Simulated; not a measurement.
# F9Fe3Rb3, revPBE: a self-consistent calculation at fixed positions

Program: an electronic-structure code (development build), plane waves with its own PAW datasets. The cell is a known structure type with other elements put in, at an estimated volume. It was generated, and needn't be a real material.

## Input

Lengths are in Å, energies in eV and positions fractional. Keys for the starting density, mixing and convergence are left out.

```yaml
crystal:
  lattice:
    - [3.042878, 5.270417, 0.0]
    - [-3.042878, 5.270417, 0.0]
    - [-3.042878, 1.756803, 7.404961]
  atoms:
    - { symbol: F, position: [0.7036, 0.0188, 0.6848] }
    - { symbol: F, position: [0.2776, 0.0188, 0.6848] }
    - { symbol: F, position: [0.7036, 0.5928, 0.6848] }
    - { symbol: F, position: [0.7224, 0.9812, 0.3152] }
    - { symbol: F, position: [0.2964, 0.9812, 0.3152] }
    - { symbol: F, position: [0.2964, 0.4072, 0.3152] }
    - { symbol: Fe, position: [0.5, 0.0, 0.5] }
    - { symbol: Rb, position: [0.0, 0.0, 0.0] }
    - { symbol: F, position: [0.5, 0.5, 0.0] }
    - { symbol: F, position: [0.0, 0.5, 0.0] }
    - { symbol: F, position: [0.5, 0.0, 0.0] }
    - { symbol: Fe, position: [0.3776, 0.2448, 0.1328] }
    - { symbol: Fe, position: [0.6224, 0.7552, 0.8672] }
    - { symbol: Rb, position: [0.2192, 0.5616, 0.6576] }
    - { symbol: Rb, position: [0.7808, 0.4384, 0.3424] }
kpoints:
  mp_grid: { grid: [4, 4, 3], shift: [0.0, 0.0, 0.5] }
magnetization:
  spin_polarized: false
scf:
  occupations: { method: fermi_dirac }
  lower_state_search: "off"
hamiltonian:
  pseudopotentials: { kind: paw }
  xc: revpbe
basis:
  ecutwfc: 420
```

## Result

- Free energy: -30561.5268 eV per cell, -2037.4351 eV per atom (its zero depends on the PAW datasets)
- Energy extrapolated to zero smearing: -30561.4240 eV per cell
- Valence electrons: 138
- k-points at the start of the run: 17
- Spin: not polarised

Electrons near each atom are the smooth valence density's integral over a sphere (radii in Å: F 0.96, Fe 1.40, Rb 1.40). The spheres may overlap, only waves up to 11 Å⁻¹ are summed, and the values aren't ionic charges.

| Atom | Electrons |
|---|---|
| F 1 | 6.71 |
| F 2 | 6.71 |
| F 3 | 6.71 |
| F 4 | 6.71 |
| F 5 | 6.71 |
| F 6 | 6.71 |
| Fe 7 | 15.89 |
| Rb 8 | 7.47 |
| F 9 | 6.72 |
| F 10 | 6.72 |
| F 11 | 6.72 |
| Fe 12 | 15.91 |
| Fe 13 | 15.91 |
| Rb 14 | 7.46 |
| Rb 15 | 7.46 |

Long-wave Fourier components of the smooth valence density, as its integral over the cell times exp(-iG·r), in electrons:

| h k l | d, Å | Re | Im |
|---|---|---|---|
| 0 0 1 | 7.405 | 8.56 | 0.00 |
| 1 1 0 | 5.128 | -41.0 | 0.00 |
| 0 1 1 | 5.128 | -41.0 | 0.00 |
| 1 0 0 | 5.128 | -41.0 | 0.00 |
| 1 1 1 | 4.762 | 17.5 | 0.00 |
| 0 1 0 | 4.762 | 17.5 | 0.00 |
| 1 0 -1 | 4.762 | 17.5 | 0.00 |
| 0 1 2 | 3.823 | -12.4 | 0.00 |
| 1 1 -1 | 3.823 | -12.4 | 0.00 |
| 1 0 1 | 3.823 | -12.4 | 0.00 |
| 0 0 2 | 3.703 | 4.58 | 0.00 |
| 0 1 -1 | 3.397 | 11.3 | 0.00 |
| 1 0 -2 | 3.397 | 11.3 | 0.00 |
| 1 1 2 | 3.397 | 11.3 | 0.00 |

This state isn't known to be the ground state.
